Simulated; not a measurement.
# PdSc, r2SCAN: a self-consistent calculation at fixed positions

Program: an electronic-structure code (development build), plane waves with its own PAW datasets. The cell matches entry 1523179 of the Crystallography Open Database, at 0.960 times its volume per atom.

## Input

Lengths are in Å, energies in eV and positions fractional. Keys for the starting density, mixing and convergence are left out.

```yaml
crystal:
  lattice:
    - [3.23894225, 0.0, 0.0]
    - [0.0, 3.23894225, 0.0]
    - [0.0, 0.0, 3.23894225]
  atoms:
    - { symbol: Pd, position: [0.0, 0.0, 0.0] }
    - { symbol: Sc, position: [0.5, 0.5, 0.5] }
kpoints:
  mp_grid: { grid: [6, 6, 6], shift: [0.5, 0.5, 0.5] }
magnetization:
  spin_polarized: false
scf:
  occupations: { method: methfessel_paxton, width: 0.0649 }
  lower_state_search: "off"
hamiltonian:
  pseudopotentials: { kind: paw }
  xc: r2scan
basis:
  ecutwfc: 500
```

## Result

- Free energy: -9128.0334 eV per cell, -4564.0167 eV per atom (its zero depends on the PAW datasets)
- Energy extrapolated to zero smearing: -9128.0331 eV per cell
- Valence electrons: 29
- k-points at the start of the run: 10
- Spin: not polarised

Electrons near each atom are the smooth valence density's integral over a sphere (radii in Å: Pd 1.40, Sc 1.40). The spheres may overlap, only waves up to 11 Å⁻¹ are summed, and the values aren't ionic charges.

| Atom | Electrons |
|---|---|
| Pd 1 | 17.48 |
| Sc 2 | 9.63 |

Long-wave Fourier components of the smooth valence density, as its integral over the cell times exp(-iG·r), in electrons:

| h k l | d, Å | Re | Im |
|---|---|---|---|
| 0 0 1 | 3.239 | 5.70 | 0.00 |
| 0 1 0 | 3.239 | 5.70 | 0.00 |
| 1 0 0 | 3.239 | 5.70 | 0.00 |
| 0 1 1 | 2.290 | 13.7 | 0.00 |
| 0 1 -1 | 2.290 | 13.7 | 0.00 |
| 1 0 1 | 2.290 | 13.7 | 0.00 |
| 1 0 -1 | 2.290 | 13.7 | 0.00 |
| 1 1 0 | 2.290 | 13.7 | 0.00 |
| 1 -1 0 | 2.290 | 13.7 | 0.00 |
| 1 1 1 | 1.870 | 2.84 | 0.00 |
| 1 1 -1 | 1.870 | 2.84 | 0.00 |
| 1 -1 1 | 1.870 | 2.84 | 0.00 |
| 1 -1 -1 | 1.870 | 2.84 | 0.00 |
| 0 0 2 | 1.619 | 7.84 | 0.00 |

This state isn't known to be the ground state.
